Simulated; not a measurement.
# Te2Pt2HoZn, r2SCAN: a self-consistent calculation at fixed positions

Program: an electronic-structure code (development build), plane waves with its own PAW datasets. The cell is a stack of two films. It was generated, and needn't be a real material.

## Input

Lengths are in Å, energies in eV and positions fractional. Keys for the starting density, mixing and convergence are left out.

```yaml
crystal:
  lattice:
    - [4.308127, -0.098505, 0.049061]
    - [-2.06822, -3.937313, 0.037458]
    - [0.090004, -0.13131, 8.282655]
  atoms:
    - { symbol: Te, position: [0.583171, 0.35538, 0.575085] }
    - { symbol: Te, position: [0.923475, 0.997736, 0.313688] }
    - { symbol: Pt, position: [0.593742, 0.356795, 0.061759] }
    - { symbol: Pt, position: [0.239663, 0.663824, 0.200056] }
    - { symbol: Ho, position: [0.104909, 0.434047, 0.874629], spin: 4.0 }
    - { symbol: Zn, position: [0.795331, 0.762915, 0.710247] }
kpoints:
  mp_grid: { grid: [5, 5, 2], shift: [0.5, 0.0, 0.5] }
magnetization:
  spin_polarized: true
scf:
  occupations: { method: methfessel_paxton, width: 0.1111 }
hamiltonian:
  pseudopotentials: { kind: paw }
  xc: r2scan
basis:
  ecutwfc: 500
```

## Result

- Free energy: -53719.8469 eV per cell, -8953.3078 eV per atom (its zero depends on the PAW datasets)
- Energy extrapolated to zero smearing: -53719.8466 eV per cell
- Valence electrons: 101
- k-points at the start of the run: 25
- Spin: collinear
- Total spin moment of the cell: about 3.9 μB

Electrons near each atom are the smooth valence density's integral over a sphere (radii in Å: Te 1.40, Pt 1.40, Ho 1.40, Zn 1.40). The spheres may overlap, only waves up to 11 Å⁻¹ are summed, and the values aren't ionic charges. The spin moments are the program's own, from other spheres that don't overlap.

| Atom | Electrons | Spin moment, μB |
|---|---|---|
| Te 1 | 14.50 | 0.00 |
| Te 2 | 14.03 | -0.01 |
| Pt 3 | 17.04 | 0.01 |
| Pt 4 | 17.03 | 0.00 |
| Ho 5 | 18.92 | 3.91 |
| Zn 6 | 11.96 | -0.01 |

Long-wave Fourier components of the smooth valence density, as its integral over the cell times exp(-iG·r), in electrons:

| h k l | d, Å | Re | Im |
|---|---|---|---|
| 0 0 1 | 8.278 | 12.8 | -4.37 |
| 0 0 2 | 4.139 | -11.0 | -7.31 |
| 0 1 0 | 3.982 | -24.6 | -4.74 |
| 1 0 0 | 3.858 | 4.99 | 4.71 |
| 1 -1 0 | 3.719 | 2.88 | -1.55 |
| 0 1 1 | 3.632 | -11.4 | -17.7 |
| 0 1 -1 | 3.546 | -23.1 | 7.95 |
| 1 0 1 | 3.543 | -6.34 | -11.6 |
| 1 0 -1 | 3.453 | 11.9 | -13.5 |
| 1 -1 1 | 3.397 | -11.8 | 13.0 |
| 1 -1 -1 | 3.387 | -16.7 | 1.57 |
| 0 1 2 | 2.915 | -7.63 | -18.2 |
| 1 0 2 | 2.871 | -8.67 | 32.3 |
| 0 1 -2 | 2.827 | -13.1 | -30.4 |

This state isn't known to be the ground state. An open f shell has many self-consistent states, and a run often ends in a higher one.
